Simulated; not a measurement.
# MnCl2, PBE0: a self-consistent calculation at fixed positions

Program: an electronic-structure code (development build), plane waves with its own PAW datasets. The cell is strained, with displaced atoms. It was generated, and needn't be a real material.

## Input

Lengths are in Å, energies in eV and positions fractional. Keys for the starting density, mixing and convergence are left out.

```yaml
crystal:
  lattice:
    - [3.792555, 0.031915, -0.067978]
    - [-1.868638, 3.127036, 0.027897]
    - [-0.125822, -2.106439, 6.172042]
  atoms:
    - { symbol: Mn, position: [0.959694, 0.998283, 0.006147], spin: 4.5 }
    - { symbol: Cl, position: [0.230042, 0.467304, 0.750205] }
    - { symbol: Cl, position: [0.737302, 0.431839, 0.225316] }
kpoints:
  mp_grid: { grid: [3, 4, 2], shift: [0, 0, 0] }
magnetization:
  spin_polarized: true
scf:
  occupations: { method: fermi_dirac, width: 0.0738 }
hamiltonian:
  pseudopotentials: { kind: paw }
  xc: pbe0
basis:
  ecutwfc: 420
```

## Result

The hybrid ran on the mesh above. Its free energy and density were then corrected to a 6×6×3 mesh, by adding the change that a PBE run showed between the two meshes.

- Free energy: -6063.4852 eV per cell, -2021.1617 eV per atom (its zero depends on the PAW datasets)
- Valence electrons: 29
- k-points at the start of the run: 14
- Spin: collinear
- Total spin moment of the cell: about 5.0 μB

Electrons near each atom are the smooth valence density's integral over a sphere (radii in Å: Mn 1.40, Cl 1.28). The spheres may overlap, only waves up to 11 Å⁻¹ are summed, and the values aren't ionic charges. The spin moments are the program's own, from other spheres that don't overlap.

| Atom | Electrons | Spin moment, μB |
|---|---|---|
| Mn 1 | 13.79 | 4.39 |
| Cl 2 | 6.23 | 0.07 |
| Cl 3 | 6.29 | 0.07 |

Long-wave Fourier components of the smooth valence density, as the integral over the cell of the density times exp(-iG·r), in electrons:

| h k l | d, Å | Re | Im |
|---|---|---|---|
| 0 0 1 | 6.165 | 14.2 | -0.39 |
| 1 0 0 | 3.203 | 10.4 | 2.69 |
| 1 -1 0 | 3.189 | 9.27 | 2.78 |
| 1 0 -1 | 3.115 | 2.65 | 2.86 |
| 0 1 -1 | 3.100 | 10.7 | 0.56 |
| 0 0 2 | 3.083 | 3.34 | -1.92 |
| 1 -1 1 | 3.016 | 3.07 | 3.10 |
| 0 1 0 | 2.973 | 3.68 | -2.07 |
| 1 -1 -1 | 2.679 | 14.7 | 1.04 |
| 1 0 1 | 2.631 | 14.9 | 3.02 |
| 0 1 -2 | 2.603 | 14.9 | 1.74 |
| 1 0 -2 | 2.490 | 7.61 | 3.03 |
| 1 -1 2 | 2.396 | 8.56 | 1.51 |
| 0 1 1 | 2.391 | 7.97 | -0.64 |

This state isn't known to be the ground state. The atoms' spin moments are those before the correction to the finer mesh.
